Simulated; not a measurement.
# La4Ni6, r2SCAN: a self-consistent calculation at fixed positions

Program: an electronic-structure code (development build), plane waves with its own PAW datasets. The cell is a known structure type with other elements put in, at an estimated volume. It was generated, and needn't be a real material.

## Input

Lengths are in Å, energies in eV and positions fractional. Keys for the starting density, mixing and convergence are left out.

```yaml
crystal:
  lattice:
    - [4.887461, 0.0, 0.0]
    - [2.443731, -5.211748, 0.0]
    - [0.0, 0.0, -7.856395]
  atoms:
    - { symbol: La, position: [0.154, 0.692, 0.593] }
    - { symbol: La, position: [0.346, 0.308, 0.093] }
    - { symbol: La, position: [0.846, 0.308, 0.407] }
    - { symbol: La, position: [0.654, 0.692, 0.907] }
    - { symbol: Ni, position: [0.662, 0.176, 0.75] }
    - { symbol: Ni, position: [0.838, 0.824, 0.25] }
    - { symbol: Ni, position: [0.338, 0.824, 0.25] }
    - { symbol: Ni, position: [0.162, 0.176, 0.75] }
    - { symbol: Ni, position: [0.0, 0.0, 0.0] }
    - { symbol: Ni, position: [0.5, 0.0, 0.5] }
kpoints:
  mp_grid: { grid: [4, 4, 3], shift: [0.0, 0.5, 0.5] }
magnetization:
  spin_polarized: false
scf:
  occupations: { method: cold, width: 0.0104 }
  lower_state_search: "off"
hamiltonian:
  pseudopotentials: { kind: paw }
  xc: r2scan
basis:
  ecutwfc: 500
```

## Result

- Free energy: -60132.9370 eV per cell, -6013.2937 eV per atom (its zero depends on the PAW datasets)
- Energy extrapolated to zero smearing: -60132.9370 eV per cell
- Valence electrons: 152
- k-points at the start of the run: 12
- Spin: not polarised

Electrons near each atom are the smooth valence density's integral over a sphere (radii in Å: La 1.40, Ni 1.38). The spheres may overlap, only waves up to 11 Å⁻¹ are summed, and the values aren't ionic charges.

| Atom | Electrons |
|---|---|
| La 1 | 8.29 |
| La 2 | 8.29 |
| La 3 | 8.29 |
| La 4 | 8.29 |
| Ni 5 | 17.72 |
| Ni 6 | 17.72 |
| Ni 7 | 17.72 |
| Ni 8 | 17.72 |
| Ni 9 | 17.67 |
| Ni 10 | 17.67 |

Long-wave Fourier components of the smooth valence density, as its integral over the cell times exp(-iG·r), in electrons:

| h k l | d, Å | Re | Im |
|---|---|---|---|
| 0 1 0 | 5.212 | 51.2 | 0.00 |
| 0 1 1 | 4.343 | 42.7 | 0.00 |
| 0 1 -1 | 4.343 | -42.7 | 0.00 |
| 0 0 2 | 3.928 | -21.3 | 0.00 |
| 1 0 1 | 3.856 | 19.5 | 0.00 |
| 1 0 -1 | 3.856 | 19.5 | 0.00 |
| 1 1 1 | 3.856 | 19.5 | 0.00 |
| 1 1 -1 | 3.856 | 19.5 | 0.00 |
| 0 1 2 | 3.137 | 0.54 | 0.00 |
| 0 1 -2 | 3.137 | 0.54 | 0.00 |
| 1 0 2 | 2.938 | -11.6 | 0.00 |
| 1 0 -2 | 2.938 | 11.6 | 0.00 |
| 1 1 2 | 2.938 | 11.6 | 0.00 |
| 1 1 -2 | 2.938 | -11.6 | 0.00 |

This state isn't known to be the ground state.
